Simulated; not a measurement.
# Tb2O4, r2SCAN: a self-consistent calculation at fixed positions

Program: an electronic-structure code (development build), plane waves with its own PAW datasets. The cell is a known structure type with other elements put in, at an estimated volume. It was generated, and needn't be a real material.

## Input

Lengths are in Å, energies in eV and positions fractional. Keys for the starting density, mixing and convergence are left out.

```yaml
crystal:
  lattice:
    - [2.53486155, 2.53486155, 0.0]
    - [-2.53486155, 2.53486155, 0.0]
    - [0.0, 0.0, 5.06972309]
  atoms:
    - { symbol: Tb, position: [0.0, 0.0, 0.0], spin: 7.0 }
    - { symbol: Tb, position: [0.5, 0.5, 0.5], spin: -7.0 }
    - { symbol: O, position: [0.5, 0.0, 0.25] }
    - { symbol: O, position: [0.0, 0.5, 0.75] }
    - { symbol: O, position: [0.5, 0.0, 0.75] }
    - { symbol: O, position: [0.0, 0.5, 0.25] }
kpoints:
  mp_grid: { grid: [5, 5, 4], shift: [0.0, 0.0, 0.5] }
magnetization:
  spin_polarized: true
scf:
  occupations: { method: fermi_dirac, width: 0.0241 }
hamiltonian:
  pseudopotentials: { kind: paw }
  xc: r2scan
basis:
  ecutwfc: 500
```

## Result

- Free energy: -22197.4337 eV per cell, -3699.5723 eV per atom (its zero depends on the PAW datasets)
- Energy extrapolated to zero smearing: -22197.4337 eV per cell
- Valence electrons: 62
- k-points at the start of the run: 12
- Spin: collinear
- Total spin moment of the cell: about 0.0 μB

Electrons near each atom are the smooth valence density's integral over a sphere (radii in Å: Tb 1.40, O 0.95). The spheres may overlap, only waves up to 11 Å⁻¹ are summed, and the values aren't ionic charges. The spin moments are the program's own, from other spheres that don't overlap.

| Atom | Electrons | Spin moment, μB |
|---|---|---|
| Tb 1 | 17.13 | 6.42 |
| Tb 2 | 17.13 | -6.42 |
| O 3 | 5.84 | 0.00 |
| O 4 | 5.84 | 0.00 |
| O 5 | 5.84 | 0.00 |
| O 6 | 5.84 | 0.00 |

Long-wave Fourier components of the smooth valence density, as its integral over the cell times exp(-iG·r), in electrons:

| h k l | d, Å | Re | Im |
|---|---|---|---|
| 0 1 1 | 2.927 | 22.4 | 0.00 |
| 0 1 -1 | 2.927 | 22.4 | 0.00 |
| 1 0 1 | 2.927 | 22.4 | 0.00 |
| 1 0 -1 | 2.927 | 22.4 | 0.00 |
| 1 1 0 | 2.535 | 3.48 | 0.00 |
| 1 -1 0 | 2.535 | 3.48 | 0.00 |
| 0 0 2 | 2.535 | 3.48 | 0.00 |
| 0 2 0 | 1.792 | 23.0 | 0.00 |
| 2 0 0 | 1.792 | 23.0 | 0.00 |
| 1 1 2 | 1.792 | 23.0 | 0.00 |
| 1 1 -2 | 1.792 | 23.0 | 0.00 |
| 1 -1 2 | 1.792 | 23.0 | 0.00 |
| 1 -1 -2 | 1.792 | 23.0 | 0.00 |
| 1 2 1 | 1.529 | 9.29 | 0.00 |

This state isn't known to be the ground state. An open f shell has many self-consistent states, and a run often ends in a higher one.
